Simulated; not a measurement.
# Li2O4H6, r2SCAN: a self-consistent calculation at fixed positions

Program: an electronic-structure code (development build), plane waves with its own PAW datasets. The cell matches entry 2101141 of the Crystallography Open Database, at 0.994 times its volume per atom.

## Input

Lengths are in Å, energies in eV and positions fractional. Keys for the starting density, mixing and convergence are left out.

```yaml
crystal:
  lattice:
    - [3.700545, 4.144742, 0.0]
    - [3.700545, -4.144742, 0.0]
    - [1.096255, 0.0, -2.99452]
  atoms:
    - { symbol: Li, position: [0.3479, 0.6521, 0.5] }
    - { symbol: Li, position: [0.6521, 0.3479, 0.5] }
    - { symbol: O, position: [0.286, 0.286, 0.6041] }
    - { symbol: O, position: [0.714, 0.714, 0.3959] }
    - { symbol: O, position: [0.20668, 0.79332, 0.0] }
    - { symbol: O, position: [0.79332, 0.20668, 0.0] }
    - { symbol: H, position: [0.2653, 0.2653, 0.3263] }
    - { symbol: H, position: [0.7347, 0.7347, 0.6737] }
    - { symbol: H, position: [0.2439, 0.97862, 0.8611] }
    - { symbol: H, position: [0.02138, 0.7561, 0.1389] }
    - { symbol: H, position: [0.7561, 0.02138, 0.1389] }
    - { symbol: H, position: [0.97862, 0.2439, 0.8611] }
kpoints:
  mp_grid: { grid: [4, 4, 6], shift: [0.0, 0.0, 0.5] }
magnetization:
  spin_polarized: false
scf:
  occupations: { method: fermi_dirac }
  lower_state_search: "off"
hamiltonian:
  pseudopotentials: { kind: paw }
  xc: r2scan
basis:
  ecutwfc: 500
```

## Result

- Free energy: -2786.1852 eV per cell, -232.1821 eV per atom (its zero depends on the PAW datasets)
- Energy extrapolated to zero smearing: -2786.1852 eV per cell
- Valence electrons: 36
- k-points at the start of the run: 30
- Spin: not polarised

Electrons near each atom are the smooth valence density's integral over a sphere (radii in Å: Li 1.40, O 0.95, H 0.66). The spheres may overlap, only waves up to 11 Å⁻¹ are summed, and the values aren't ionic charges.

| Atom | Electrons |
|---|---|
| Li 1 | 3.60 |
| Li 2 | 3.60 |
| O 3 | 5.90 |
| O 4 | 5.90 |
| O 5 | 6.02 |
| O 6 | 6.02 |
| H 7 | 1.11 |
| H 8 | 1.11 |
| H 9 | 0.98 |
| H 10 | 0.98 |
| H 11 | 0.98 |
| H 12 | 0.98 |

Long-wave Fourier components of the smooth valence density, as its integral over the cell times exp(-iG·r), in electrons:

| h k l | d, Å | Re | Im |
|---|---|---|---|
| 0 1 0 | 5.326 | -0.92 | 0.00 |
| 1 0 0 | 5.326 | -0.92 | 0.00 |
| 1 -1 0 | 4.145 | 1.21 | 0.00 |
| 1 1 0 | 3.475 | 4.34 | 0.00 |
| 0 0 1 | 2.994 | -1.26 | 0.00 |
| 0 1 1 | 2.965 | 12.2 | 0.00 |
| 1 0 1 | 2.965 | 12.2 | 0.00 |
| 1 1 1 | 2.792 | 11.2 | 0.00 |
| 0 2 0 | 2.663 | -16.9 | 0.00 |
| 2 0 0 | 2.663 | -16.9 | 0.00 |
| 1 -2 0 | 2.568 | -5.58 | 0.00 |
| 2 -1 0 | 2.568 | -5.58 | 0.00 |
| 1 -1 1 | 2.427 | -12.2 | 0.00 |
| 1 -1 -1 | 2.427 | -12.2 | 0.00 |

This state isn't known to be the ground state.
